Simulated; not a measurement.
# Li4Zn2Sn2Se8, PBE: a self-consistent calculation at fixed positions

Program: an electronic-structure code (development build), plane waves with its own PAW datasets. The cell is a slab in vacuum. It was generated, and needn't be a real material.

## Input

Lengths are in Å, energies in eV and positions fractional. Keys for the starting density, mixing and convergence are left out.

```yaml
crystal:
  lattice:
    - [9.731609, 0.0, 0.0]
    - [0.005294, -8.351876, 0.0]
    - [0.0, 0.0, 17.011531]
  atoms:
    - { symbol: Li, position: [0.826878, 0.348557, 0.197507] }
    - { symbol: Li, position: [0.397194, 0.859345, 0.250426] }
    - { symbol: Li, position: [0.566119, 0.105433, 0.06061] }
    - { symbol: Li, position: [0.121371, 0.58343, 0.105428] }
    - { symbol: Zn, position: [0.55328, 0.605636, 0.075638] }
    - { symbol: Zn, position: [0.136123, 0.097458, 0.117499] }
    - { symbol: Sn, position: [0.387302, 0.375841, 0.251243] }
    - { symbol: Sn, position: [0.831427, 0.864102, 0.210096] }
    - { symbol: Se, position: [0.695263, 0.346239, 0.074507] }
    - { symbol: Se, position: [0.130898, 0.87247, 0.028386] }
    - { symbol: Se, position: [0.968418, 0.611059, 0.221909] }
    - { symbol: Se, position: [0.37618, 0.085767, 0.166624] }
    - { symbol: Se, position: [0.689923, 0.85869, 0.08155] }
    - { symbol: Se, position: [0.085565, 0.370041, 0.028583] }
    - { symbol: Se, position: [0.402253, 0.590657, 0.170121] }
    - { symbol: Se, position: [0.960004, 0.1189, 0.215434] }
kpoints:
  mp_grid: { grid: [2, 2, 1], shift: [0.0, 0.0, 0.0] }
magnetization:
  spin_polarized: false
scf:
  occupations: { method: gaussian, width: 0.0248 }
  lower_state_search: "off"
hamiltonian:
  pseudopotentials: { kind: paw }
  xc: pbe
basis:
  ecutwfc: 420
```

## Result

- Free energy: -63261.0896 eV per cell, -3953.8181 eV per atom (its zero depends on the PAW datasets)
- Energy extrapolated to zero smearing: -63261.0843 eV per cell
- Valence electrons: 192
- k-points at the start of the run: 4
- Spin: not polarised

Electrons near each atom are the smooth valence density's integral over a sphere (radii in Å: Li 1.40, Zn 1.40, Sn 1.40, Se 1.40). The spheres may overlap, only waves up to 11 Å⁻¹ are summed, and the values aren't ionic charges.

| Atom | Electrons |
|---|---|
| Li 1 | 2.80 |
| Li 2 | 2.52 |
| Li 3 | 2.79 |
| Li 4 | 2.89 |
| Zn 5 | 11.30 |
| Zn 6 | 11.25 |
| Sn 7 | 12.25 |
| Sn 8 | 12.25 |
| Se 9 | 14.90 |
| Se 10 | 14.79 |
| Se 11 | 14.98 |
| Se 12 | 15.02 |
| Se 13 | 14.98 |
| Se 14 | 14.73 |
| Se 15 | 15.39 |
| Se 16 | 15.09 |

Long-wave Fourier components of the smooth valence density, as the integral over the cell of the density times exp(-iG·r), in electrons:

| h k l | d, Å | Re | Im |
|---|---|---|---|
| 0 0 1 | 17.012 | 109 | -128 |
| 1 0 0 | 9.732 | 11.5 | -5.16 |
| 0 0 2 | 8.506 | -16.9 | -106 |
| 1 0 1 | 8.447 | 3.48 | -5.41 |
| 1 0 -1 | 8.447 | 7.24 | 2.22 |
| 0 1 0 | 8.352 | 0.37 | -0.56 |
| 0 1 1 | 7.497 | 1.57 | 0.05 |
| 0 1 -1 | 7.497 | 2.93 | 2.15 |
| 1 0 2 | 6.404 | 2.53 | 8.36 |
| 1 0 -2 | 6.404 | -3.93 | -4.67 |
| 1 1 0 | 6.340 | 4.26 | -3.10 |
| 1 -1 0 | 6.336 | 30.0 | 3.10 |
| 0 1 2 | 5.959 | 0.86 | -5.55 |
| 0 1 -2 | 5.959 | -2.71 | 7.50 |

This state isn't known to be the ground state.
